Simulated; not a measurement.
# Cr2Cl4, LDA: a self-consistent calculation at fixed positions

Program: an electronic-structure code (development build), plane waves with its own PAW datasets. The cell is a known structure type with other elements put in, at an estimated volume. It was generated, and needn't be a real material.

## Input

Lengths are in Å, energies in eV and positions fractional. Keys for the starting density, mixing and convergence are left out.

```yaml
crystal:
  lattice:
    - [5.91678177, 0.0, 0.0]
    - [0.0, 5.91678177, 0.0]
    - [0.0, 0.0, 3.88940642]
  atoms:
    - { symbol: Cr, position: [0.0, 0.0, 0.0], spin: 4.0 }
    - { symbol: Cr, position: [0.5, 0.5, 0.5], spin: 4.0 }
    - { symbol: Cl, position: [0.304, 0.304, 0.0] }
    - { symbol: Cl, position: [0.696, 0.696, 0.0] }
    - { symbol: Cl, position: [0.804, 0.196, 0.5] }
    - { symbol: Cl, position: [0.196, 0.804, 0.5] }
kpoints:
  mp_grid: { grid: [3, 3, 5], shift: [0.0, 0.0, 0.0] }
magnetization:
  spin_polarized: true
scf:
  occupations: { method: gaussian, width: 0.0613 }
hamiltonian:
  pseudopotentials: { kind: paw }
  xc: lda
basis:
  ecutwfc: 420
```

## Result

- Free energy: -10826.3977 eV per cell, -1804.3996 eV per atom (its zero depends on the PAW datasets)
- Energy extrapolated to zero smearing: -10826.3965 eV per cell
- Valence electrons: 56
- k-points at the start of the run: 9
- Spin: collinear
- Total spin moment of the cell: about 8.0 μB

Electrons near each atom are the smooth valence density's integral over a sphere (radii in Å: Cr 1.40, Cl 1.28). The spheres may overlap, only waves up to 11 Å⁻¹ are summed, and the values aren't ionic charges. The spin moments are the program's own, from other spheres that don't overlap.

| Atom | Electrons | Spin moment, μB |
|---|---|---|
| Cr 1 | 12.92 | 3.52 |
| Cr 2 | 12.92 | 3.52 |
| Cl 3 | 6.19 | 0.00 |
| Cl 4 | 6.19 | 0.00 |
| Cl 5 | 6.19 | 0.00 |
| Cl 6 | 6.19 | 0.00 |

Long-wave Fourier components of the smooth valence density, as the integral over the cell of the density times exp(-iG·r), in electrons:

| h k l | d, Å | Re | Im |
|---|---|---|---|
| 1 1 0 | 4.184 | 24.1 | 0.00 |
| 1 -1 0 | 4.184 | 24.1 | 0.00 |
| 0 1 1 | 3.250 | 14.4 | 0.00 |
| 0 1 -1 | 3.250 | 14.4 | 0.00 |
| 1 0 1 | 3.250 | 14.4 | 0.00 |
| 1 0 -1 | 3.250 | 14.4 | 0.00 |
| 0 2 0 | 2.958 | 8.02 | 0.00 |
| 2 0 0 | 2.958 | 8.02 | 0.00 |
| 1 1 1 | 2.849 | -11.5 | 0.00 |
| 1 1 -1 | 2.849 | -11.5 | 0.00 |
| 1 -1 1 | 2.849 | 11.5 | 0.00 |
| 1 -1 -1 | 2.849 | 11.5 | 0.00 |
| 1 2 0 | 2.646 | 6.74 | 0.00 |
| 1 -2 0 | 2.646 | -6.74 | 0.00 |

This state isn't known to be the ground state.
